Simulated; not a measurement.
# SrBiO6, PBE: a self-consistent calculation at fixed positions

Program: an electronic-structure code (development build), plane waves with its own PAW datasets. The cell is a crystal's, with a point defect. It was generated, and needn't be a real material.

## Input

Lengths are in Å, energies in eV and positions fractional. Keys for the starting density, mixing and convergence are left out.

```yaml
crystal:
  lattice:
    - [2.762594, 4.743104, 0.033908]
    - [-2.725388, 4.721623, 0.015657]
    - [0.01759, 0.02758, 5.285298]
  atoms:
    - { symbol: Sr, position: [0.984871, 0.994778, 0.939146] }
    - { symbol: Bi, position: [0.631745, 0.703978, 0.53864] }
    - { symbol: O, position: [0.635469, 0.336308, 0.303996] }
    - { symbol: O, position: [0.994943, 0.636862, 0.268635] }
    - { symbol: O, position: [0.410666, 0.968681, 0.259579] }
    - { symbol: O, position: [0.019894, 0.378015, 0.748212] }
    - { symbol: O, position: [0.362253, 0.640243, 0.732496] }
    - { symbol: O, position: [0.636696, 0.025013, 0.722218] }
kpoints:
  mp_grid: { grid: [4, 4, 4], shift: [0.0, 0.0, 0.5] }
magnetization:
  spin_polarized: false
scf:
  occupations: { method: fermi_dirac }
  lower_state_search: "off"
hamiltonian:
  pseudopotentials: { kind: paw }
  xc: pbe
basis:
  ecutwfc: 420
```

## Result

- Free energy: -19330.1460 eV per cell, -2416.2683 eV per atom (its zero depends on the PAW datasets)
- Energy extrapolated to zero smearing: -19329.8518 eV per cell
- Valence electrons: 61
- k-points at the start of the run: 32
- Spin: not polarised

Electrons near each atom are the smooth valence density's integral over a sphere (radii in Å: Sr 1.40, Bi 1.40, O 0.95). The spheres may overlap, only waves up to 11 Å⁻¹ are summed, and the values aren't ionic charges.

| Atom | Electrons |
|---|---|
| Sr 1 | 8.20 |
| Bi 2 | 13.17 |
| O 3 | 5.24 |
| O 4 | 5.27 |
| O 5 | 5.42 |
| O 6 | 5.34 |
| O 7 | 5.55 |
| O 8 | 5.53 |

Long-wave Fourier components of the smooth valence density, as its integral over the cell times exp(-iG·r), in electrons:

| h k l | d, Å | Re | Im |
|---|---|---|---|
| 0 0 1 | 5.285 | -8.78 | 5.86 |
| 1 0 0 | 4.763 | -4.98 | 9.28 |
| 1 1 0 | 4.732 | -2.78 | -5.94 |
| 0 1 0 | 4.731 | 0.80 | 10.8 |
| 1 0 1 | 3.558 | 12.5 | -5.88 |
| 1 1 1 | 3.544 | 10.1 | 8.70 |
| 0 1 -1 | 3.526 | 9.19 | -7.88 |
| 0 1 1 | 3.524 | 6.99 | -7.23 |
| 1 0 -1 | 3.519 | 12.7 | -8.62 |
| 1 1 -1 | 3.507 | 7.07 | 5.25 |
| 2 1 0 | 2.744 | -1.53 | 2.60 |
| 1 -1 0 | 2.744 | -3.51 | 4.88 |
| 1 2 0 | 2.726 | 3.14 | -1.04 |
| 0 0 2 | 2.643 | -13.7 | 1.10 |

This state isn't known to be the ground state.
